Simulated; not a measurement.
# I2Sb2Se4Mn2, r2SCAN: a self-consistent calculation at fixed positions

Program: an electronic-structure code (development build), plane waves with its own PAW datasets. The cell is a slab in vacuum. It was generated, and needn't be a real material.

## Input

Lengths are in Å, energies in eV and positions fractional. Keys for the starting density, mixing and convergence are left out.

```yaml
crystal:
  lattice:
    - [6.930784, 0.0, 0.0]
    - [-0.353658, -10.032613, 0.0]
    - [0.0, 0.0, 13.675956]
  atoms:
    - { symbol: I, position: [0.688037, 0.080349, 0.05042] }
    - { symbol: I, position: [0.193719, 0.923778, 0.12958] }
    - { symbol: Sb, position: [0.572813, 0.702569, 0.020556] }
    - { symbol: Sb, position: [0.364349, 0.33441, 0.149102] }
    - { symbol: Se, position: [0.011687, 0.276976, 0.257476] }
    - { symbol: Se, position: [0.74915, 0.749036, 0.208655] }
    - { symbol: Se, position: [0.705465, 0.445323, 0.066856] }
    - { symbol: Se, position: [0.19706, 0.5501, 0.129164] }
    - { symbol: Mn, position: [0.854644, 0.495957, 0.22721] }
    - { symbol: Mn, position: [0.896721, 0.002753, 0.229997] }
kpoints:
  mp_grid: { grid: [3, 2, 1], shift: [0.0, 0.5, 0.0] }
magnetization:
  spin_polarized: false
scf:
  occupations: { method: fermi_dirac, width: 0.0142 }
  lower_state_search: "off"
hamiltonian:
  pseudopotentials: { kind: paw }
  xc: r2scan
basis:
  ecutwfc: 500
```

## Result

- Free energy: -57767.4653 eV per cell, -5776.7465 eV per atom (its zero depends on the PAW datasets)
- Energy extrapolated to zero smearing: -57767.4558 eV per cell
- Valence electrons: 158
- k-points at the start of the run: 3
- Spin: not polarised

Electrons near each atom are the smooth valence density's integral over a sphere (radii in Å: I 1.40, Sb 1.40, Se 1.40, Mn 1.40). The spheres may overlap, only waves up to 11 Å⁻¹ are summed, and the values aren't ionic charges.

| Atom | Electrons |
|---|---|
| I 1 | 15.02 |
| I 2 | 15.05 |
| Sb 3 | 12.73 |
| Sb 4 | 12.88 |
| Se 5 | 14.87 |
| Se 6 | 14.83 |
| Se 7 | 14.89 |
| Se 8 | 14.88 |
| Mn 9 | 14.04 |
| Mn 10 | 13.86 |

Long-wave Fourier components of the smooth valence density, as its integral over the cell times exp(-iG·r), in electrons:

| h k l | d, Å | Re | Im |
|---|---|---|---|
| 0 0 1 | 13.676 | 82.4 | -108 |
| 0 1 0 | 10.033 | -14.5 | 0.03 |
| 0 1 1 | 8.089 | -12.7 | 17.2 |
| 0 1 -1 | 8.089 | -3.89 | -3.74 |
| 1 0 0 | 6.926 | 13.8 | 28.7 |
| 0 0 2 | 6.838 | -24.6 | -79.1 |
| 1 0 1 | 6.179 | -2.28 | -15.4 |
| 1 0 -1 | 6.179 | -30.8 | 41.6 |
| 1 -1 0 | 5.796 | 13.0 | 10.8 |
| 0 1 2 | 5.650 | 6.40 | 17.7 |
| 0 1 -2 | 5.650 | -2.41 | -2.96 |
| 1 1 0 | 5.608 | -0.30 | -10.1 |
| 1 -1 1 | 5.337 | 6.98 | -13.6 |
| 1 -1 -1 | 5.337 | -5.44 | 13.7 |

This state isn't known to be the ground state.
